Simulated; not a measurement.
# Hg2La2Cs2Se6Au, PBE: a self-consistent calculation at fixed positions

Program: an electronic-structure code (development build), plane waves with its own PAW datasets. The cell is a crystal's, with a point defect. It was generated, and needn't be a real material.

## Input

Lengths are in Å, energies in eV and positions fractional. Keys for the starting density, mixing and convergence are left out.

```yaml
crystal:
  lattice:
    - [4.352518, 0.015765, 0.017586]
    - [2.148084, -7.68311, -0.020404]
    - [-0.045582, -0.042345, -11.157054]
  atoms:
    - { symbol: Hg, position: [0.480318, 0.071034, 0.744079] }
    - { symbol: Hg, position: [0.547634, 0.905806, 0.245581] }
    - { symbol: La, position: [0.039958, 0.993926, 0.00924] }
    - { symbol: La, position: [0.954476, 0.999518, 0.503281] }
    - { symbol: Cs, position: [0.751464, 0.532939, 0.730452] }
    - { symbol: Cs, position: [0.286125, 0.450056, 0.257729] }
    - { symbol: Se, position: [0.379697, 0.278391, 0.930657] }
    - { symbol: Se, position: [0.65016, 0.728004, 0.451873] }
    - { symbol: Se, position: [0.708701, 0.73249, 0.048791] }
    - { symbol: Se, position: [0.354794, 0.253031, 0.542314] }
    - { symbol: Se, position: [0.059097, 0.883252, 0.748438] }
    - { symbol: Se, position: [0.924135, 0.137248, 0.241626] }
    - { symbol: Au, position: [0.364042, 0.602877, 0.990825] }
kpoints:
  mp_grid: { grid: [4, 3, 2], shift: [0.5, 0.0, 0.0] }
magnetization:
  spin_polarized: false
scf:
  occupations: { method: fermi_dirac }
  lower_state_search: "off"
hamiltonian:
  pseudopotentials: { kind: paw }
  xc: pbe
basis:
  ecutwfc: 420
```

## Result

- Free energy: -97444.4346 eV per cell, -7495.7257 eV per atom (its zero depends on the PAW datasets)
- Energy extrapolated to zero smearing: -97444.3904 eV per cell
- Valence electrons: 195
- k-points at the start of the run: 12
- Spin: not polarised

Electrons near each atom are the smooth valence density's integral over a sphere (radii in Å: Hg 1.40, La 1.40, Cs 1.40, Se 1.40, Au 1.40). The spheres may overlap, only waves up to 11 Å⁻¹ are summed, and the values aren't ionic charges.

| Atom | Electrons |
|---|---|
| Hg 1 | 18.72 |
| Hg 2 | 18.66 |
| La 3 | 8.25 |
| La 4 | 8.22 |
| Cs 5 | 6.72 |
| Cs 6 | 6.73 |
| Se 7 | 15.06 |
| Se 8 | 15.03 |
| Se 9 | 15.58 |
| Se 10 | 15.08 |
| Se 11 | 15.17 |
| Se 12 | 15.10 |
| Au 13 | 18.16 |

Long-wave Fourier components of the smooth valence density, as its integral over the cell times exp(-iG·r), in electrons:

| h k l | d, Å | Re | Im |
|---|---|---|---|
| 0 0 1 | 11.156 | 16.3 | 1.95 |
| 0 1 0 | 7.691 | 36.1 | 11.1 |
| 0 1 1 | 6.354 | -2.53 | 12.5 |
| 0 1 -1 | 6.310 | -25.0 | 9.99 |
| 0 0 2 | 5.578 | 1.62 | -0.65 |
| 0 1 2 | 4.532 | -37.4 | 4.25 |
| 0 1 -2 | 4.499 | -41.0 | 17.3 |
| 1 0 0 | 4.196 | -33.5 | -2.93 |
| 1 1 0 | 4.180 | -19.1 | 9.07 |
| 1 0 -1 | 3.940 | -26.5 | -7.58 |
| 1 1 -1 | 3.922 | 35.6 | 4.68 |
| 1 0 1 | 3.915 | 15.8 | -12.2 |
| 1 1 1 | 3.907 | -4.62 | 6.75 |
| 0 2 0 | 3.845 | -11.5 | -11.2 |

This state isn't known to be the ground state.
